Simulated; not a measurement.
# O2Ni2, PBEsol: a self-consistent calculation at fixed positions

Program: an electronic-structure code (development build), plane waves with its own PAW datasets. The cell is a known structure type with other elements put in, at an estimated volume, with no exact symmetry. It was generated, and needn't be a real material.

## Input

Lengths are in Å, energies in eV and positions fractional. Keys for the starting density, mixing and convergence are left out.

```yaml
crystal:
  lattice:
    - [-2.070207, 4.238822, 2.127787]
    - [2.015636, 0.008539, 2.056137]
    - [2.041758, 2.113978, -0.017582]
  atoms:
    - { symbol: O, position: [0.239966, 0.763063, 0.434743] }
    - { symbol: O, position: [0.757817, 0.311306, 0.498903] }
    - { symbol: Ni, position: [0.961544, 0.026042, 0.021575], spin: 1.27, spin_axis: [0.0, 0.0, 1.0] }
    - { symbol: Ni, position: [0.481281, 0.552208, 0.983953], spin: 1.27, spin_axis: [0.86603, 0.0, 0.5] }
kpoints:
  mp_grid: { grid: [4, 7, 7], shift: [0.0, 0.5, 0.5] }
magnetization:
  noncollinear: true
  spin_orbit: false
scf:
  occupations: { method: fermi_dirac }
hamiltonian:
  pseudopotentials: { kind: paw }
  xc: pbesol
basis:
  ecutwfc: 420
```

## Result

The moments were held by a constraint that the input above leaves out: spin_locking {"lock_directions": true}.

- Free energy: -12728.4922 eV per cell, -3182.1230 eV per atom (its zero depends on the PAW datasets)
- Energy extrapolated to zero smearing: -12728.4514 eV per cell
- Valence electrons: 48
- k-points at the start of the run: 99
- Spin: spinor wavefunctions
- Total spin moment of the cell: about (1.2, 0.0, 2.1) μB

Electrons near each atom are the smooth valence density's integral over a sphere (radii in Å: O 0.95, Ni 1.38). The spheres may overlap, only waves up to 11 Å⁻¹ are summed, and the values aren't ionic charges. The spin moments are the program's own, under a smooth weight round each atom that overlaps its neighbours', so an atom can show some of a neighbour's spin and they needn't add up to the total.

| Atom | Electrons | Spin moment (x, y, z), μB |
|---|---|---|
| O 1 | 5.64 | 0.21, 0.00, 0.25 |
| O 2 | 5.69 | 0.11, 0.00, 0.35 |
| Ni 3 | 18.00 | 0.03, 0.00, 1.19 |
| Ni 4 | 17.84 | 0.98, 0.00, 0.59 |

Long-wave Fourier components of the smooth valence density, as its integral over the cell times exp(-iG·r), in electrons:

| h k l | d, Å | Re | Im |
|---|---|---|---|
| 1 0 0 | 4.858 | 0.24 | 1.92 |
| 1 0 1 | 2.538 | -1.71 | -1.80 |
| 0 1 0 | 2.487 | -0.63 | 2.21 |
| 0 1 1 | 2.459 | 2.37 | -0.91 |
| 2 0 0 | 2.429 | 15.0 | 8.34 |
| 0 0 1 | 2.414 | 16.8 | -1.94 |
| 1 1 1 | 2.386 | 17.0 | -1.87 |
| 1 -1 0 | 2.373 | 14.6 | 8.10 |
| 2 0 1 | 2.115 | 26.6 | 8.69 |
| 1 1 0 | 2.082 | 27.4 | -2.79 |
| 1 -1 -1 | 2.042 | 25.0 | 9.32 |
| 2 1 1 | 1.922 | -2.71 | 1.81 |
| 1 0 -1 | 1.915 | 0.06 | 3.40 |
| 2 -1 0 | 1.896 | -0.28 | 0.73 |
